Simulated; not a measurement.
# SbI2, r2SCAN: a self-consistent calculation at fixed positions

Program: an electronic-structure code (development build), plane waves with its own PAW datasets. The system is an isolated atom, molecule or cluster in a periodic box.

## Input

Lengths are in Å, energies in eV and positions fractional. Keys for the starting density, mixing and convergence are left out.

```yaml
crystal:
  lattice:
    - [12.309538, 0.0, 0.0]
    - [0.0, 16.027371, 0.0]
    - [0.0, 0.0, 13.727663]
  atoms:
    - { symbol: Sb, position: [0.518489268, 0.479894787, 0.568231341] }
    - { symbol: I, position: [0.507175104, 0.369815781, 0.431768659] }
    - { symbol: I, position: [0.481510732, 0.630184219, 0.504008303] }
kpoints:
  mp_grid: { grid: [1, 1, 1], shift: [0.0, 0.0, 0.0] }
magnetization:
  spin_polarized: false
scf:
  occupations: { method: gaussian, width: 0.027 }
  lower_state_search: "off"
hamiltonian:
  pseudopotentials: { kind: paw }
  xc: r2scan
basis:
  ecutwfc: 500
```

## Result

- Free energy: -21554.4466 eV per cell, -7184.8155 eV per atom (its zero depends on the PAW datasets)
- Energy extrapolated to zero smearing: -21554.4390 eV per cell
- Valence electrons: 49
- k-points at the start of the run: 1
- Spin: not polarised

Electrons near each atom are the smooth valence density's integral over a sphere (radii in Å: Sb 1.40, I 1.40). The spheres may overlap, only waves up to 11 Å⁻¹ are summed, and the values aren't ionic charges.

| Atom | Electrons |
|---|---|
| Sb 1 | 13.06 |
| I 2 | 15.13 |
| I 3 | 15.11 |

Long-wave Fourier components of the smooth valence density, as its integral over the cell times exp(-iG·r), in electrons:

| h k l | d, Å | Re | Im |
|---|---|---|---|
| 0 1 0 | 16.027 | -37.3 | -1.82 |
| 0 0 1 | 13.728 | -44.7 | -0.46 |
| 1 0 0 | 12.309 | -46.9 | 0.49 |
| 0 1 1 | 10.426 | 29.4 | -0.92 |
| 0 1 -1 | 10.426 | 38.3 | 2.03 |
| 1 1 0 | 9.762 | 37.8 | 0.98 |
| 1 -1 0 | 9.762 | 33.6 | -2.63 |
| 1 0 1 | 9.165 | 42.5 | 0.21 |
| 1 0 -1 | 9.165 | 43.1 | -0.76 |
| 0 2 0 | 8.014 | 11.2 | 3.37 |
| 1 1 1 | 7.956 | -29.7 | 1.30 |
| 1 1 -1 | 7.956 | -39.1 | -1.25 |
| 1 -1 1 | 7.956 | -34.4 | 2.68 |
| 1 -1 -1 | 7.956 | -26.6 | -0.27 |

This state isn't known to be the ground state.
